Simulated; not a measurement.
# Na6Sb4Au6, a composed functional: a self-consistent calculation at fixed positions

Program: an electronic-structure code (development build), plane waves with its own PAW datasets. The system is an isolated atom, molecule or cluster in a periodic box.

## Input

Lengths are in Å, energies in eV and positions fractional. Keys for the starting density, mixing and convergence are left out.

```yaml
crystal:
  lattice:
    - [14.757566, 0.0, 0.0]
    - [0.0, 15.35523, 0.0]
    - [0.0, 0.0, 16.078771]
  atoms:
    - { symbol: Na, position: [0.522697047, 0.502564872, 0.47805901] }
    - { symbol: Na, position: [0.742268982, 0.484185178, 0.44287473] }
    - { symbol: Sb, position: [0.327765516, 0.58671435, 0.533733338] }
    - { symbol: Au, position: [0.327350616, 0.415360258, 0.586049818] }
    - { symbol: Au, position: [0.292403631, 0.475848106, 0.411632491] }
    - { symbol: Na, position: [0.478197978, 0.541937302, 0.692290848] }
    - { symbol: Sb, position: [0.257731018, 0.360366733, 0.288935179] }
    - { symbol: Sb, position: [0.319051999, 0.247699482, 0.639065875] }
    - { symbol: Au, position: [0.362518788, 0.362510375, 0.760544866] }
    - { symbol: Au, position: [0.259875799, 0.530160584, 0.236553073] }
    - { symbol: Na, position: [0.46858181, 0.752300518, 0.560902248] }
    - { symbol: Na, position: [0.463370217, 0.408381852, 0.270308082] }
    - { symbol: Sb, position: [0.67348508, 0.461992483, 0.640669034] }
    - { symbol: Au, position: [0.674070823, 0.631819581, 0.59341911] }
    - { symbol: Na, position: [0.538142525, 0.293102923, 0.620398248] }
    - { symbol: Au, position: [0.705690682, 0.571022122, 0.763446927] }
kpoints:
  mp_grid: { grid: [1, 1, 1], shift: [0.0, 0.0, 0.0] }
magnetization:
  spin_polarized: false
scf:
  occupations: { method: gaussian, width: 0.0161 }
  lower_state_search: "off"
hamiltonian:
  pseudopotentials: { kind: paw }
  xc: { exchange: { b88: 0.14, rpw86: 0.86 }, correlation: pbe }
basis:
  ecutwfc: 420
```

## Result

- Free energy: -114425.3571 eV per cell, -7151.5848 eV per atom (its zero depends on the PAW datasets)
- Energy extrapolated to zero smearing: -114425.3551 eV per cell
- Valence electrons: 228
- k-points at the start of the run: 1
- Spin: not polarised

Electrons near each atom are the smooth valence density's integral over a sphere (radii in Å: Na 1.40, Sb 1.40, Au 1.40). The spheres may overlap, only waves up to 11 Å⁻¹ are summed, and the values aren't ionic charges.

| Atom | Electrons |
|---|---|
| Na 1 | 8.18 |
| Na 2 | 8.15 |
| Sb 3 | 13.07 |
| Au 4 | 17.75 |
| Au 5 | 17.77 |
| Na 6 | 8.16 |
| Sb 7 | 12.98 |
| Sb 8 | 12.97 |
| Au 9 | 17.69 |
| Au 10 | 17.67 |
| Na 11 | 8.13 |
| Na 12 | 8.16 |
| Sb 13 | 13.06 |
| Au 14 | 17.69 |
| Na 15 | 8.15 |
| Au 16 | 17.71 |

Long-wave Fourier components of the smooth valence density, as its integral over the cell times exp(-iG·r), in electrons:

| h k l | d, Å | Re | Im |
|---|---|---|---|
| 0 0 1 | 16.079 | -115 | 44.9 |
| 0 1 0 | 15.355 | -166 | -26.0 |
| 1 0 0 | 14.758 | -104 | -53.9 |
| 0 1 1 | 11.105 | 83.0 | -14.0 |
| 0 1 -1 | 11.105 | 78.4 | 22.6 |
| 1 0 1 | 10.872 | 17.2 | -17.8 |
| 1 0 -1 | 10.872 | 100 | 62.0 |
| 1 1 0 | 10.640 | 21.5 | 43.7 |
| 1 -1 0 | 10.640 | 118 | 19.5 |
| 1 1 1 | 8.873 | 19.5 | -12.2 |
| 1 1 -1 | 8.873 | -61.0 | -9.21 |
| 1 -1 1 | 8.873 | -2.42 | 30.6 |
| 1 -1 -1 | 8.873 | -106 | -59.3 |
| 0 0 2 | 8.039 | -27.4 | -50.0 |

This state isn't known to be the ground state.
